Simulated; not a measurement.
# Cr4P4, r2SCAN with spin-orbit coupling: a self-consistent calculation at fixed positions

Program: an electronic-structure code (development build), plane waves with its own PAW datasets. The cell is strained, with displaced atoms. It was generated, and needn't be a real material.

## Input

Lengths are in Å, energies in eV and positions fractional. Keys for the starting density, mixing and convergence are left out.

```yaml
crystal:
  lattice:
    - [5.887994, 0.037996, 0.059649]
    - [0.034325, 5.266681, -0.006331]
    - [0.031431, -0.003693, 2.997845]
  atoms:
    - { symbol: Cr, position: [0.163741, 0.004827, 0.252381], spin: 3, spin_axis: [0.73943, -0.66844, -0.0802] }
    - { symbol: Cr, position: [0.833519, 0.009695, 0.732032], spin: 3, spin_axis: [0.73943, -0.66844, -0.0802] }
    - { symbol: Cr, position: [0.664896, 0.514276, 0.751926], spin: 3, spin_axis: [0.73943, -0.66844, -0.0802] }
    - { symbol: Cr, position: [0.343142, 0.503791, 0.246262], spin: 3, spin_axis: [0.73943, -0.66844, -0.0802] }
    - { symbol: P, position: [0.627778, 0.205499, 0.24931] }
    - { symbol: P, position: [0.368979, 0.797915, 0.780642] }
    - { symbol: P, position: [0.1335, 0.286614, 0.735093] }
    - { symbol: P, position: [0.87255, 0.687636, 0.244811] }
kpoints:
  mp_grid: { grid: [3, 4, 6], shift: [0.0, 0.0, 0.5] }
magnetization:
  noncollinear: true
  spin_orbit: true
scf:
  occupations: { method: fermi_dirac, width: 0.0271 }
hamiltonian:
  pseudopotentials: { kind: paw_fr }
  xc: r2scan
basis:
  ecutwfc: 500
```

## Result

- Free energy: -16562.1942 eV per cell, -2070.2743 eV per atom (its zero depends on the PAW datasets)
- Energy extrapolated to zero smearing: -16562.1879 eV per cell
- Valence electrons: 76
- k-points at the start of the run: 72
- Spin: spinor wavefunctions
- Total spin moment of the cell: about (2.0, -1.8, -0.2) μB

Electrons near each atom are the smooth valence density's integral over a sphere (radii in Å: Cr 1.40, P 1.39). The spheres may overlap, only waves up to 11 Å⁻¹ are summed, and the values aren't ionic charges. The spin moments are the program's own, under a smooth weight round each atom that overlaps its neighbours', so an atom can show some of a neighbour's spin and they needn't add up to the total.

| Atom | Electrons | Spin moment (x, y, z), μB |
|---|---|---|
| Cr 1 | 14.71 | 0.34, -0.31, -0.04 |
| Cr 2 | 14.50 | 0.68, -0.61, -0.07 |
| Cr 3 | 14.70 | 0.59, -0.53, -0.06 |
| Cr 4 | 14.61 | 0.38, -0.34, -0.04 |
| P 5 | 5.43 | 0.02, -0.02, 0.00 |
| P 6 | 5.53 | 0.02, -0.01, 0.00 |
| P 7 | 5.51 | 0.01, -0.01, 0.00 |
| P 8 | 5.36 | 0.01, -0.01, 0.00 |

Long-wave Fourier components of the smooth valence density, as the integral over the cell of the density times exp(-iG·r), in electrons:

| h k l | d, Å | Re | Im |
|---|---|---|---|
| 1 0 0 | 5.887 | -0.61 | 0.30 |
| 0 1 0 | 5.266 | -0.11 | 0.07 |
| 1 1 0 | 3.950 | 20.3 | -1.68 |
| 1 -1 0 | 3.900 | 20.8 | 0.61 |
| 0 0 1 | 2.997 | -0.63 | -0.10 |
| 2 0 0 | 2.943 | -17.6 | 0.25 |
| 1 0 1 | 2.694 | -26.8 | -0.69 |
| 1 0 -1 | 2.649 | 24.6 | -1.10 |
| 0 2 0 | 2.633 | 29.8 | -3.90 |
| 0 1 -1 | 2.608 | -1.00 | 0.33 |
| 0 1 1 | 2.602 | -1.64 | 0.63 |
| 2 1 0 | 2.584 | -4.72 | -0.80 |
| 2 -1 0 | 2.555 | 2.93 | -0.73 |
| 1 2 0 | 2.415 | 2.60 | 0.25 |

This state isn't known to be the ground state.
